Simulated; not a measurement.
# Se8Hg2Sn2Ag4, r2SCAN: a self-consistent calculation at fixed positions

Program: an electronic-structure code (development build), plane waves with its own PAW datasets. The cell matches entry 1509818 of the Crystallography Open Database, at 1.016 times its volume per atom.

## Input

Lengths are in Å, energies in eV and positions fractional. Keys for the starting density, mixing and convergence are left out.

```yaml
crystal:
  lattice:
    - [8.50650157, 0.0, 0.0]
    - [0.0, 7.37947305, 0.0]
    - [0.0, 0.0, 7.02769136]
  atoms:
    - { symbol: Se, position: [0.0, 0.637, 0.148] }
    - { symbol: Se, position: [0.5, 0.363, 0.648] }
    - { symbol: Hg, position: [0.0, 0.6398, 0.53] }
    - { symbol: Hg, position: [0.5, 0.3602, 0.03] }
    - { symbol: Se, position: [0.256, 0.178, 0.13] }
    - { symbol: Se, position: [0.244, 0.822, 0.63] }
    - { symbol: Se, position: [0.744, 0.178, 0.13] }
    - { symbol: Se, position: [0.756, 0.822, 0.63] }
    - { symbol: Sn, position: [0.0, 0.339, 0.03] }
    - { symbol: Sn, position: [0.5, 0.661, 0.53] }
    - { symbol: Ag, position: [0.2505, 0.1579, 0.502] }
    - { symbol: Ag, position: [0.2495, 0.8421, 0.002] }
    - { symbol: Ag, position: [0.7495, 0.1579, 0.502] }
    - { symbol: Ag, position: [0.7505, 0.8421, 0.002] }
    - { symbol: Se, position: [0.0, 0.32, 0.663] }
    - { symbol: Se, position: [0.5, 0.68, 0.163] }
kpoints:
  mp_grid: { grid: [2, 3, 3], shift: [0.5, 0.5, 0.0] }
magnetization:
  spin_polarized: false
scf:
  occupations: { method: fermi_dirac, width: 0.1445 }
  lower_state_search: "off"
hamiltonian:
  pseudopotentials: { kind: paw }
  xc: r2scan
basis:
  ecutwfc: 500
```

## Result

- Free energy: -113977.5861 eV per cell, -7123.5991 eV per atom (its zero depends on the PAW datasets)
- Energy extrapolated to zero smearing: -113977.5783 eV per cell
- Valence electrons: 272
- k-points at the start of the run: 4
- Spin: not polarised

Electrons near each atom are the smooth valence density's integral over a sphere (radii in Å: Se 1.40, Hg 1.40, Sn 1.40, Ag 1.40). The spheres may overlap, only waves up to 11 Å⁻¹ are summed, and the values aren't ionic charges.

| Atom | Electrons |
|---|---|
| Se 1 | 15.16 |
| Se 2 | 15.16 |
| Hg 3 | 18.68 |
| Hg 4 | 18.68 |
| Se 5 | 15.12 |
| Se 6 | 15.12 |
| Se 7 | 15.12 |
| Se 8 | 15.12 |
| Sn 9 | 12.34 |
| Sn 10 | 12.34 |
| Ag 11 | 18.01 |
| Ag 12 | 18.01 |
| Ag 13 | 18.01 |
| Ag 14 | 18.01 |
| Se 15 | 15.12 |
| Se 16 | 15.12 |

Long-wave Fourier components of the smooth valence density, as its integral over the cell times exp(-iG·r), in electrons:

| h k l | d, Å | Re | Im |
|---|---|---|---|
| 0 1 0 | 7.380 | -4.11 | 0.00 |
| 1 1 0 | 5.574 | 0.00 | 4.90 |
| 1 -1 0 | 5.574 | 0.00 | -4.90 |
| 1 0 1 | 5.418 | -10.1 | 5.15 |
| 1 0 -1 | 5.418 | -10.1 | -5.15 |
| 0 1 1 | 5.089 | -5.59 | 2.41 |
| 0 1 -1 | 5.089 | 5.59 | 2.41 |
| 1 1 1 | 4.367 | 3.98 | 3.09 |
| 1 1 -1 | 4.367 | 3.98 | -3.09 |
| 1 -1 1 | 4.367 | 3.98 | 3.09 |
| 1 -1 -1 | 4.367 | 3.98 | -3.09 |
| 2 0 0 | 4.253 | -9.97 | 0.00 |
| 0 2 0 | 3.690 | -86.0 | 0.00 |
| 2 1 0 | 3.685 | -107 | 0.00 |

This state isn't known to be the ground state.
